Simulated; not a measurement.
# Lu4I4O4, a composed functional: a self-consistent calculation at fixed positions

Program: an electronic-structure code (development build), plane waves with its own PAW datasets. The cell is strained, with displaced atoms. It was generated, and needn't be a real material.

## Input

Lengths are in Å, energies in eV and positions fractional. Keys for the starting density, mixing and convergence are left out.

```yaml
crystal:
  lattice:
    - [8.094491, 0.00062, -0.044923]
    - [0.00031, 3.951416, -0.040074]
    - [-0.053492, -0.095436, 9.240545]
  atoms:
    - { symbol: Lu, position: [0.362682, 0.743067, 0.399484] }
    - { symbol: Lu, position: [0.867644, 0.788497, 0.369824] }
    - { symbol: Lu, position: [0.134293, 0.265273, 0.60743] }
    - { symbol: Lu, position: [0.630212, 0.256874, 0.61577] }
    - { symbol: I, position: [0.129484, 0.321035, 0.171106] }
    - { symbol: I, position: [0.62934, 0.2619, 0.161496] }
    - { symbol: I, position: [0.356896, 0.792881, 0.820109] }
    - { symbol: I, position: [0.88265, 0.755964, 0.822015] }
    - { symbol: O, position: [0.378133, 0.191729, 0.505258] }
    - { symbol: O, position: [0.891336, 0.234857, 0.483365] }
    - { symbol: O, position: [0.130166, 0.746401, 0.458472] }
    - { symbol: O, position: [0.609195, 0.732715, 0.512643] }
kpoints:
  mp_grid: { grid: [3, 5, 2], shift: [0.0, 0.5, 0.5] }
magnetization:
  spin_polarized: false
scf:
  occupations: { method: fermi_dirac }
  lower_state_search: "off"
hamiltonian:
  pseudopotentials: { kind: paw }
  xc: { exchange: r2scan, correlation: pbe }
basis:
  ecutwfc: 500
```

## Result

- Free energy: -91373.7478 eV per cell, -7614.4790 eV per atom (its zero depends on the PAW datasets)
- Energy extrapolated to zero smearing: -91373.7478 eV per cell
- Valence electrons: 192
- k-points at the start of the run: 15
- Spin: not polarised

Electrons near each atom are the smooth valence density's integral over a sphere (radii in Å: Lu 1.40, I 1.40, O 0.95). The spheres may overlap, only waves up to 11 Å⁻¹ are summed, and the values aren't ionic charges.

| Atom | Electrons |
|---|---|
| Lu 1 | 23.26 |
| Lu 2 | 22.85 |
| Lu 3 | 22.76 |
| Lu 4 | 22.81 |
| I 5 | 15.15 |
| I 6 | 15.12 |
| I 7 | 15.12 |
| I 8 | 15.11 |
| O 9 | 5.84 |
| O 10 | 5.78 |
| O 11 | 5.82 |
| O 12 | 5.78 |

Long-wave Fourier components of the smooth valence density, as its integral over the cell times exp(-iG·r), in electrons:

| h k l | d, Å | Re | Im |
|---|---|---|---|
| 0 0 1 | 9.239 | -64.7 | -1.10 |
| 1 0 0 | 8.094 | 1.75 | -3.60 |
| 1 0 -1 | 6.123 | 0.05 | 8.01 |
| 1 0 1 | 6.054 | 3.86 | -0.02 |
| 0 0 2 | 4.619 | 2.85 | -0.14 |
| 2 0 0 | 4.047 | -9.55 | -0.47 |
| 1 0 -2 | 4.032 | -8.51 | -12.5 |
| 1 0 2 | 3.993 | -3.12 | 1.47 |
| 0 1 0 | 3.951 | 0.25 | 0.69 |
| 2 0 -1 | 3.723 | -3.89 | -1.84 |
| 2 0 1 | 3.692 | 9.93 | -0.63 |
| 0 1 -1 | 3.660 | -12.4 | -4.58 |
| 0 1 1 | 3.606 | 5.71 | 3.49 |
| 1 -1 0 | 3.550 | -4.78 | 2.51 |

This state isn't known to be the ground state.
